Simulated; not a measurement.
# PdMn3N, a composed functional: a self-consistent calculation at fixed positions

Program: an electronic-structure code (development build), plane waves with its own PAW datasets. The cell is a known structure type with other elements put in, then strained and with its atoms displaced. It was generated, and needn't be a real material.

## Input

Lengths are in Å, energies in eV and positions fractional. Keys for the starting density, mixing and convergence are left out.

```yaml
crystal:
  lattice:
    - [3.925265, -0.00448, 0.007435]
    - [-0.00448, 3.975847, 0.023587]
    - [0.007435, 0.023587, 3.940081]
  atoms:
    - { symbol: Pd, position: [0.955932, 0.992249, 0.945418], spin: 1.0 }
    - { symbol: Mn, position: [0.982979, 0.475994, 0.491891], spin: 4.5 }
    - { symbol: Mn, position: [0.447729, 0.029464, 0.480732], spin: 4.5 }
    - { symbol: Mn, position: [0.548402, 0.514977, 0.996368], spin: 4.5 }
    - { symbol: "N", position: [0.459967, 0.481561, 0.511778] }
kpoints:
  mp_grid: { grid: [3, 3, 3], shift: [0, 0, 0] }
magnetization:
  spin_polarized: true
scf:
  occupations: { method: fermi_dirac }
hamiltonian:
  pseudopotentials: { kind: paw }
  xc: { exchange: pbe, correlation: pbe, exx: { coeff: 0.217 } }
basis:
  ecutwfc: 420
```

## Result

The hybrid ran on the mesh above. Its free energy and density were then corrected to a 5×5×5 mesh, by adding the change that a PBE run showed between the two meshes.

- Free energy: -19054.4850 eV per cell, -3810.8970 eV per atom (its zero depends on the PAW datasets)
- Valence electrons: 68
- k-points at the start of the run: 14
- Spin: collinear
- Total spin moment of the cell: about 4.0 μB

Electrons near each atom are the smooth valence density's integral over a sphere (radii in Å: Pd 1.40, Mn 1.40, N 1.02). The spheres may overlap, only waves up to 11 Å⁻¹ are summed, and the values aren't ionic charges. The spin moments are the program's own, from other spheres that don't overlap.

| Atom | Electrons | Spin moment, μB |
|---|---|---|
| Pd 1 | 17.54 | 0.12 |
| Mn 2 | 14.87 | -3.24 |
| Mn 3 | 14.88 | 3.21 |
| Mn 4 | 14.75 | 3.44 |
| N 5 | 5.25 | -0.04 |

Long-wave Fourier components of the smooth valence density, as its integral over the cell times exp(-iG·r), in electrons:

| h k l | d, Å | Re | Im |
|---|---|---|---|
| 0 1 0 | 3.976 | -1.91 | -2.67 |
| 0 0 1 | 3.940 | -2.62 | 3.23 |
| 1 0 0 | 3.925 | -1.23 | 3.81 |
| 0 1 1 | 2.815 | 3.36 | 7.74 |
| 1 -1 0 | 2.796 | 5.08 | -3.58 |
| 1 1 0 | 2.790 | 3.15 | -3.05 |
| 1 0 1 | 2.786 | 1.71 | 12.4 |
| 0 1 -1 | 2.782 | 4.24 | 2.58 |
| 1 0 -1 | 2.775 | 4.40 | 4.99 |
| 1 1 1 | 2.289 | 28.7 | 6.41 |
| 1 -1 -1 | 2.287 | 30.8 | -1.07 |
| 1 -1 1 | 2.274 | 28.4 | 8.11 |
| 1 1 -1 | 2.265 | 30.8 | -2.80 |
| 0 2 0 | 1.988 | 30.8 | -0.70 |

This state isn't known to be the ground state.
